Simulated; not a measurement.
# Mo4CdZn, PBEsol: a self-consistent calculation at fixed positions

Program: an electronic-structure code (development build), plane waves with its own PAW datasets. The cell is a known structure type with other elements put in, at an estimated volume. It was generated, and needn't be a real material.

## Input

Lengths are in Å, energies in eV and positions fractional. Keys for the starting density, mixing and convergence are left out.

```yaml
crystal:
  lattice:
    - [3.903585, 3.806871, 0.0]
    - [3.903585, -3.806871, 0.0]
    - [0.0, 0.0, -3.906364]
  atoms:
    - { symbol: Mo, position: [0.159, 0.159, 0.5] }
    - { symbol: Mo, position: [0.841, 0.841, 0.5] }
    - { symbol: Cd, position: [0.5, 0.5, 0.5] }
    - { symbol: Mo, position: [0.278, 0.722, 0.0] }
    - { symbol: Mo, position: [0.722, 0.278, 0.0] }
    - { symbol: Zn, position: [0.0, 0.0, 0.0] }
kpoints:
  mp_grid: { grid: [4, 4, 5], shift: [0.0, 0.0, 0.5] }
magnetization:
  spin_polarized: false
scf:
  occupations: { method: fermi_dirac }
  lower_state_search: "off"
hamiltonian:
  pseudopotentials: { kind: paw }
  xc: pbesol
basis:
  ecutwfc: 420
```

## Result

- Free energy: -31041.4681 eV per cell, -5173.5780 eV per atom (its zero depends on the PAW datasets)
- Energy extrapolated to zero smearing: -31041.3773 eV per cell
- Valence electrons: 88
- k-points at the start of the run: 21
- Spin: not polarised

Electrons near each atom are the smooth valence density's integral over a sphere (radii in Å: Mo 1.40, Cd 1.40, Zn 1.40). The spheres may overlap, only waves up to 11 Å⁻¹ are summed, and the values aren't ionic charges.

| Atom | Electrons |
|---|---|
| Mo 1 | 12.65 |
| Mo 2 | 12.65 |
| Cd 3 | 19.38 |
| Mo 4 | 12.60 |
| Mo 5 | 12.60 |
| Zn 6 | 13.41 |

Long-wave Fourier components of the smooth valence density, as its integral over the cell times exp(-iG·r), in electrons:

| h k l | d, Å | Re | Im |
|---|---|---|---|
| 1 0 0 | 5.451 | 1.59 | 0.00 |
| 0 1 0 | 5.451 | 1.59 | 0.00 |
| 0 0 1 | 3.906 | -5.96 | 0.00 |
| 1 1 0 | 3.904 | 36.5 | 0.00 |
| 1 -1 0 | 3.807 | 26.0 | 0.00 |
| 0 1 1 | 3.175 | 10.9 | 0.00 |
| 0 1 -1 | 3.175 | 10.9 | 0.00 |
| 1 0 1 | 3.175 | 10.9 | 0.00 |
| 1 0 -1 | 3.175 | 10.9 | 0.00 |
| 1 1 1 | 2.761 | 14.9 | 0.00 |
| 1 1 -1 | 2.761 | 14.9 | 0.00 |
| 1 -1 1 | 2.726 | -31.1 | 0.00 |
| 1 -1 -1 | 2.726 | -31.1 | 0.00 |
| 2 0 0 | 2.725 | 2.09 | 0.00 |

This state isn't known to be the ground state.
